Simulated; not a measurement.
# YSn3, PBE: a self-consistent calculation at fixed positions

Program: an electronic-structure code (development build), plane waves with its own PAW datasets. The cell is a known structure type with other elements put in, then strained and with its atoms displaced. It was generated, and needn't be a real material.

## Input

Lengths are in Å, energies in eV and positions fractional. Keys for the starting density, mixing and convergence are left out.

```yaml
crystal:
  lattice:
    - [4.714901, -0.023096, 0.03054]
    - [-0.023096, 4.659225, 0.025821]
    - [0.03054, 0.025821, 4.706873]
  atoms:
    - { symbol: "Y", position: [0.001755, 0.988396, 0.991983] }
    - { symbol: Sn, position: [0.013438, 0.486838, 0.496223] }
    - { symbol: Sn, position: [0.508487, 0.987719, 0.471104] }
    - { symbol: Sn, position: [0.496851, 0.505337, 0.990648] }
kpoints:
  mp_grid: { grid: [4, 4, 4], shift: [0.5, 0.5, 0.5] }
magnetization:
  spin_polarized: false
scf:
  occupations: { method: fermi_dirac, width: 0.0129 }
  lower_state_search: "off"
hamiltonian:
  pseudopotentials: { kind: paw }
  xc: pbe
basis:
  ecutwfc: 420
```

## Result

- Free energy: -21922.9847 eV per cell, -5480.7462 eV per atom (its zero depends on the PAW datasets)
- Energy extrapolated to zero smearing: -21922.9835 eV per cell
- Valence electrons: 53
- k-points at the start of the run: 32
- Spin: not polarised

Electrons near each atom are the smooth valence density's integral over a sphere (radii in Å: Y 1.40, Sn 1.40). The spheres may overlap, only waves up to 11 Å⁻¹ are summed, and the values aren't ionic charges.

| Atom | Electrons |
|---|---|
| Y 1 | 8.86 |
| Sn 2 | 12.24 |
| Sn 3 | 12.23 |
| Sn 4 | 12.24 |

Long-wave Fourier components of the smooth valence density, as its integral over the cell times exp(-iG·r), in electrons:

| h k l | d, Å | Re | Im |
|---|---|---|---|
| 1 0 0 | 4.714 | -3.19 | -0.63 |
| 0 0 1 | 4.706 | -3.01 | -1.20 |
| 0 1 0 | 4.659 | -3.18 | 0.87 |
| 1 0 1 | 3.353 | -3.13 | 1.20 |
| 1 -1 0 | 3.330 | -2.92 | 2.61 |
| 0 1 1 | 3.329 | -2.88 | -0.84 |
| 1 0 -1 | 3.309 | -3.31 | -1.10 |
| 1 1 0 | 3.297 | -3.12 | 0.04 |
| 0 1 -1 | 3.293 | -3.04 | 2.39 |
| 1 1 1 | 2.722 | 26.7 | 2.53 |
| 1 -1 1 | 2.720 | 26.8 | -0.01 |
| 1 -1 -1 | 2.717 | 26.3 | -4.34 |
| 1 1 -1 | 2.679 | 26.3 | -1.81 |
| 2 0 0 | 2.357 | 22.7 | -1.59 |

This state isn't known to be the ground state.
